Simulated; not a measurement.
# K2NiO2, PBE: a self-consistent calculation at fixed positions

Program: an electronic-structure code (development build), plane waves with its own PAW datasets. The cell is strained, with displaced atoms. It was generated, and needn't be a real material.

## Input

Lengths are in Å, energies in eV and positions fractional. Keys for the starting density, mixing and convergence are left out.

```yaml
crystal:
  lattice:
    - [-0.034211, 3.965382, -0.018969]
    - [4.00291, -0.034211, 0.014019]
    - [1.961583, 1.996389, -6.511594]
  atoms:
    - { symbol: K, position: [0.666528, 0.662423, 0.687166] }
    - { symbol: K, position: [0.347577, 0.344654, 0.318166] }
    - { symbol: Ni, position: [0.982842, 0.007248, 0.008113] }
    - { symbol: O, position: [0.861149, 0.862958, 0.260279] }
    - { symbol: O, position: [0.130148, 0.121451, 0.738571] }
kpoints:
  mp_grid: { grid: [5, 5, 3], shift: [0.5, 0.0, 0.5] }
magnetization:
  spin_polarized: false
scf:
  occupations: { method: fermi_dirac }
  lower_state_search: "off"
hamiltonian:
  pseudopotentials: { kind: paw }
  xc: pbe
basis:
  ecutwfc: 420
```

## Result

- Free energy: -10050.4254 eV per cell, -2010.0851 eV per atom (its zero depends on the PAW datasets)
- Energy extrapolated to zero smearing: -10050.2976 eV per cell
- Valence electrons: 48
- k-points at the start of the run: 38
- Spin: not polarised

Electrons near each atom are the smooth valence density's integral over a sphere (radii in Å: K 1.40, Ni 1.38, O 0.95). The spheres may overlap, only waves up to 11 Å⁻¹ are summed, and the values aren't ionic charges.

| Atom | Electrons |
|---|---|
| K 1 | 7.86 |
| K 2 | 7.86 |
| Ni 3 | 18.62 |
| O 4 | 5.66 |
| O 5 | 5.58 |

Long-wave Fourier components of the smooth valence density, as its integral over the cell times exp(-iG·r), in electrons:

| h k l | d, Å | Re | Im |
|---|---|---|---|
| 0 0 1 | 6.509 | 9.86 | -0.73 |
| 0 1 0 | 3.833 | 15.3 | -0.20 |
| 0 1 1 | 3.818 | 15.0 | -0.80 |
| 1 0 1 | 3.803 | 15.3 | 1.49 |
| 1 0 0 | 3.783 | 15.0 | 2.06 |
| 0 0 2 | 3.254 | -2.86 | -1.27 |
| 0 1 -1 | 2.952 | 16.4 | -0.30 |
| 1 0 2 | 2.941 | 16.4 | -0.91 |
| 0 1 2 | 2.932 | 16.0 | -2.91 |
| 1 0 -1 | 2.913 | 15.9 | 1.68 |
| 1 -1 0 | 2.841 | 31.2 | 1.60 |
| 1 1 1 | 2.793 | 30.9 | 0.05 |
| 1 -1 1 | 2.615 | 8.56 | 1.42 |
| 1 -1 -1 | 2.593 | 7.75 | 2.58 |

This state isn't known to be the ground state.
